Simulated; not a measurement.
# Li4Co2Sn2S8, r2SCAN: a self-consistent calculation at fixed positions

Program: an electronic-structure code (development build), plane waves with its own PAW datasets. The cell matches entry 4342512 of the Crystallography Open Database, at 1.031 times its volume per atom.

## Input

Lengths are in Å, energies in eV and positions fractional. Keys for the starting density, mixing and convergence are left out.

```yaml
crystal:
  lattice:
    - [6.40794106, 0.0, 0.0]
    - [0.0, 6.7869705, 0.0]
    - [0.00167694, 0.0, 8.02144268]
  atoms:
    - { symbol: Li, position: [0.296, 0.1626, 0.447] }
    - { symbol: Li, position: [0.796, 0.8374, 0.947] }
    - { symbol: Li, position: [0.308, 0.66, 0.207] }
    - { symbol: Li, position: [0.808, 0.34, 0.707] }
    - { symbol: Co, position: [0.7995, 0.32729, 0.2065] }
    - { symbol: Co, position: [0.2995, 0.67271, 0.7065] }
    - { symbol: Sn, position: [0.29901, 0.17253, 0.95221] }
    - { symbol: Sn, position: [0.79901, 0.82747, 0.45221] }
    - { symbol: S, position: [0.4287, 0.3297, 0.1985] }
    - { symbol: S, position: [0.9287, 0.6703, 0.6985] }
    - { symbol: S, position: [0.9231, 0.183, 0.9564] }
    - { symbol: S, position: [0.4231, 0.817, 0.4564] }
    - { symbol: S, position: [0.4177, 0.837, 0.9502] }
    - { symbol: S, position: [0.9177, 0.163, 0.4502] }
    - { symbol: S, position: [0.424, 0.342, 0.7082] }
    - { symbol: S, position: [0.924, 0.658, 0.2082] }
kpoints:
  mp_grid: { grid: [3, 3, 3], shift: [0.5, 0.5, 0.5] }
magnetization:
  spin_polarized: false
scf:
  occupations: { method: methfessel_paxton, width: 0.0552 }
  lower_state_search: "off"
hamiltonian:
  pseudopotentials: { kind: paw }
  xc: r2scan
basis:
  ecutwfc: 500
```

## Result

- Free energy: -30417.2431 eV per cell, -1901.0777 eV per atom (its zero depends on the PAW datasets)
- Energy extrapolated to zero smearing: -30417.2437 eV per cell
- Valence electrons: 122
- k-points at the start of the run: 10
- Spin: not polarised

Electrons near each atom are the smooth valence density's integral over a sphere (radii in Å: Li 1.40, Co 1.39, Sn 1.40, S 1.32). The spheres may overlap, only waves up to 11 Å⁻¹ are summed, and the values aren't ionic charges.

| Atom | Electrons |
|---|---|
| Li 1 | 2.76 |
| Li 2 | 2.76 |
| Li 3 | 2.86 |
| Li 4 | 2.86 |
| Co 5 | 16.32 |
| Co 6 | 16.32 |
| Sn 7 | 12.35 |
| Sn 8 | 12.35 |
| S 9 | 5.39 |
| S 10 | 5.39 |
| S 11 | 5.38 |
| S 12 | 5.38 |
| S 13 | 5.36 |
| S 14 | 5.36 |
| S 15 | 5.37 |
| S 16 | 5.37 |

Long-wave Fourier components of the smooth valence density, as its integral over the cell times exp(-iG·r), in electrons:

| h k l | d, Å | Re | Im |
|---|---|---|---|
| 0 1 0 | 6.787 | -4.42 | 0.00 |
| 0 1 1 | 5.181 | -17.7 | -22.3 |
| 0 1 -1 | 5.181 | 17.7 | -22.3 |
| 1 0 1 | 5.007 | 25.1 | -18.6 |
| 1 0 -1 | 5.006 | -31.8 | -0.56 |
| 1 1 0 | 4.659 | 7.42 | -2.65 |
| 1 -1 0 | 4.659 | -7.42 | 2.65 |
| 1 1 1 | 4.029 | -11.6 | -7.10 |
| 1 -1 1 | 4.029 | -11.6 | -7.10 |
| 1 1 -1 | 4.029 | 4.82 | -12.2 |
| 1 -1 -1 | 4.029 | 4.82 | -12.2 |
| 0 0 2 | 4.011 | -8.25 | -3.08 |
| 0 1 2 | 3.453 | 31.7 | 20.6 |
| 0 1 -2 | 3.453 | 31.7 | -20.6 |

This state isn't known to be the ground state.
